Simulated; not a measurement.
# F4Mn4Y2, r2SCAN +U: a self-consistent calculation at fixed positions

Program: an electronic-structure code (development build), plane waves with its own PAW datasets. The cell is a known structure type with other elements put in, at an estimated volume. It was generated, and needn't be a real material.

## Input

Lengths are in Å, energies in eV and positions fractional. Keys for the starting density, mixing and convergence are left out.

```yaml
crystal:
  lattice:
    - [3.96414816, 3.96414816, 0.0]
    - [5.94622275, 1.98207458, -5.17145478]
    - [1.98207458, 5.94622275, -5.17145478]
  atoms:
    - { symbol: F, position: [0.262, 0.119, 0.119] }
    - { symbol: F, position: [0.762, 0.619, 0.619] }
    - { symbol: F, position: [0.238, 0.381, 0.381] }
    - { symbol: F, position: [0.738, 0.881, 0.881] }
    - { symbol: Mn, position: [0.25, 0.0, 0.5] }
    - { symbol: Mn, position: [0.75, 0.5, 0.0] }
    - { symbol: Mn, position: [0.25, 0.5, 0.0] }
    - { symbol: Mn, position: [0.75, 0.0, 0.5] }
    - { symbol: "Y", position: [0.0, 0.0, 0.0] }
    - { symbol: "Y", position: [0.5, 0.5, 0.5] }
kpoints:
  mp_grid: { grid: [5, 4, 4], shift: [0.0, 0.0, 0.0] }
magnetization:
  spin_polarized: true
scf:
  occupations: { method: tetrahedron }
hamiltonian:
  pseudopotentials: { kind: paw }
  xc: r2scan
  hubbard:
    projectors: all-electron-ortho-atomic
    sites: [{ species: Mn, l: d, u_eff: 6.47 }]
total_charge: -2
basis:
  ecutwfc: 500
```

## Result

- Free energy: -26543.4827 eV per cell, -2654.3483 eV per atom (its zero depends on the PAW datasets)
- Valence electrons: 112
- k-points at the start of the run: 42 (the crystal's symmetry wasn't imposed)
- Spin: collinear
- Total spin moment of the cell: about -15.6 μB

Electrons near each atom are the smooth valence density's integral over a sphere (radii in Å: F 0.96, Mn 1.40, Y 1.40). The spheres may overlap, only waves up to 11 Å⁻¹ are summed, and the values aren't ionic charges. The spin moments are the program's own, from other spheres that don't overlap.

| Atom | Electrons | Spin moment, μB |
|---|---|---|
| F 1 | 6.74 | 0.01 |
| F 2 | 6.74 | 0.01 |
| F 3 | 6.74 | 0.01 |
| F 4 | 6.74 | 0.01 |
| Mn 5 | 14.05 | -4.35 |
| Mn 6 | 14.05 | -4.35 |
| Mn 7 | 14.05 | -4.35 |
| Mn 8 | 14.05 | -4.35 |
| Y 9 | 9.02 | 0.72 |
| Y 10 | 9.02 | 0.72 |

Long-wave Fourier components of the smooth valence density, as its integral over the cell times exp(-iG·r), in electrons:

| h k l | d, Å | Re | Im |
|---|---|---|---|
| 0 1 1 | 5.171 | -33.4 | 0.00 |
| 1 1 2 | 3.702 | -4.34 | 0.00 |
| 1 2 1 | 3.702 | -4.34 | 0.00 |
| 1 0 1 | 3.702 | -4.33 | 0.00 |
| 1 1 0 | 3.702 | -4.33 | 0.00 |
| 0 1 -1 | 2.803 | -8.37 | 0.00 |
| 2 2 2 | 2.803 | -8.37 | 0.00 |
| 1 2 3 | 2.601 | 20.9 | 0.00 |
| 1 3 2 | 2.601 | 20.9 | 0.00 |
| 1 0 -1 | 2.601 | 20.9 | 0.00 |
| 1 -1 0 | 2.601 | 20.9 | 0.00 |
| 0 2 2 | 2.586 | 26.0 | 0.00 |
| 2 3 3 | 2.464 | 45.5 | 0.00 |
| 0 0 2 | 2.464 | 45.6 | 0.00 |

This state isn't known to be the ground state.
